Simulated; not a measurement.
# Au2Bi4, r2SCAN: a self-consistent calculation at fixed positions

Program: an electronic-structure code (development build), plane waves with its own PAW datasets. The cell is a known structure type with other elements put in, at an estimated volume, with no exact symmetry. It was generated, and needn't be a real material.

## Input

Lengths are in Å, energies in eV and positions fractional. Keys for the starting density, mixing and convergence are left out.

```yaml
crystal:
  lattice:
    - [-0.01263182, -0.03963441, 5.73014148]
    - [3.75654415, -3.75821338, 2.88255739]
    - [3.73154444, 3.72058186, -2.8989171]
  atoms:
    - { symbol: Au, position: [0.235163, 0.042427, 0.002741] }
    - { symbol: Au, position: [0.805415, 0.99056, 0.04421] }
    - { symbol: Bi, position: [0.634258, 0.508944, 0.819301] }
    - { symbol: Bi, position: [0.183136, 0.165686, 0.498917] }
    - { symbol: Bi, position: [0.341836, 0.510174, 0.211689] }
    - { symbol: Bi, position: [0.812159, 0.821939, 0.503011] }
kpoints:
  mp_grid: { grid: [4, 4, 4], shift: [0.5, 0.0, 0.5] }
magnetization:
  spin_polarized: false
scf:
  occupations: { method: cold, width: 0.2186 }
  lower_state_search: "off"
hamiltonian:
  pseudopotentials: { kind: paw }
  xc: r2scan
basis:
  ecutwfc: 500
```

## Result

- Free energy: -75970.3869 eV per cell, -12661.7311 eV per atom (its zero depends on the PAW datasets)
- Energy extrapolated to zero smearing: -75970.3850 eV per cell
- Valence electrons: 98
- k-points at the start of the run: 32
- Spin: not polarised

Electrons near each atom are the smooth valence density's integral over a sphere (radii in Å: Au 1.40, Bi 1.40). The spheres may overlap, only waves up to 11 Å⁻¹ are summed, and the values aren't ionic charges.

| Atom | Electrons |
|---|---|
| Au 1 | 17.84 |
| Au 2 | 17.85 |
| Bi 3 | 12.73 |
| Bi 4 | 12.77 |
| Bi 5 | 12.75 |
| Bi 6 | 12.74 |

Long-wave Fourier components of the smooth valence density, as its integral over the cell times exp(-iG·r), in electrons:

| h k l | d, Å | Re | Im |
|---|---|---|---|
| 0 1 0 | 5.304 | 19.1 | -1.44 |
| 0 0 1 | 5.251 | 15.7 | -5.30 |
| 1 1 -1 | 4.570 | -0.18 | -0.33 |
| 1 0 -1 | 4.560 | 6.22 | 1.94 |
| 1 1 0 | 4.540 | 1.40 | -0.94 |
| 1 0 0 | 4.509 | 1.99 | -1.71 |
| 0 1 1 | 3.744 | 11.2 | -6.17 |
| 0 1 -1 | 3.719 | 11.1 | 0.52 |
| 1 2 -1 | 2.902 | 17.8 | 2.87 |
| 1 2 0 | 2.900 | -26.4 | -0.15 |
| 1 -1 -1 | 2.894 | -17.5 | -0.95 |
| 1 0 -2 | 2.892 | 18.8 | 3.89 |
| 1 1 -2 | 2.889 | -28.7 | -3.98 |
| 1 -1 0 | 2.875 | 32.4 | 0.66 |

This state isn't known to be the ground state.
